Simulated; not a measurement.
# BiCa3, PBE: a self-consistent calculation at fixed positions

Program: an electronic-structure code (development build), plane waves with its own PAW datasets. The cell is a crystal's, with a point defect. It was generated, and needn't be a real material.

## Input

Lengths are in Å, energies in eV and positions fractional. Keys for the starting density, mixing and convergence are left out.

```yaml
crystal:
  lattice:
    - [5.057664, 0.006393, 0.021202]
    - [0.006393, 4.967192, -0.04387]
    - [0.021202, -0.04387, 5.031052]
  atoms:
    - { symbol: Bi, position: [0.015862, 0.028592, 0.946416] }
    - { symbol: Ca, position: [0.015667, 0.548834, 0.596303] }
    - { symbol: Ca, position: [0.532647, 0.030277, 0.560328] }
    - { symbol: Ca, position: [0.497098, 0.582934, 0.963623] }
kpoints:
  mp_grid: { grid: [4, 4, 4], shift: [0.0, 0.5, 0.0] }
magnetization:
  spin_polarized: false
scf:
  occupations: { method: fermi_dirac, width: 0.0989 }
  lower_state_search: "off"
hamiltonian:
  pseudopotentials: { kind: paw }
  xc: pbe
basis:
  ecutwfc: 420
```

## Result

- Free energy: -17847.7888 eV per cell, -4461.9472 eV per atom (its zero depends on the PAW datasets)
- Energy extrapolated to zero smearing: -17847.7272 eV per cell
- Valence electrons: 45
- k-points at the start of the run: 32
- Spin: not polarised

Electrons near each atom are the smooth valence density's integral over a sphere (radii in Å: Bi 1.40, Ca 1.40). The spheres may overlap, only waves up to 11 Å⁻¹ are summed, and the values aren't ionic charges.

| Atom | Electrons |
|---|---|
| Bi 1 | 13.00 |
| Ca 2 | 8.55 |
| Ca 3 | 8.50 |
| Ca 4 | 8.50 |

Long-wave Fourier components of the smooth valence density, as its integral over the cell times exp(-iG·r), in electrons:

| h k l | d, Å | Re | Im |
|---|---|---|---|
| 1 0 0 | 5.058 | 4.00 | -0.49 |
| 0 0 1 | 5.030 | 4.97 | 13.0 |
| 0 1 0 | 4.967 | 4.94 | 2.66 |
| 1 0 1 | 3.582 | 3.57 | 1.24 |
| 0 1 -1 | 3.566 | 3.53 | 0.33 |
| 1 0 -1 | 3.552 | 3.13 | -4.62 |
| 1 1 0 | 3.548 | 3.00 | -0.74 |
| 1 -1 0 | 3.539 | 2.34 | 2.79 |
| 0 1 1 | 3.504 | 1.76 | 1.65 |
| 1 -1 1 | 2.920 | 20.9 | 2.66 |
| 1 1 -1 | 2.909 | 21.0 | -7.01 |
| 1 1 1 | 2.890 | 19.4 | -9.36 |
| 1 -1 -1 | 2.870 | 21.0 | 5.56 |
| 2 0 0 | 2.529 | 20.2 | -3.94 |

This state isn't known to be the ground state.
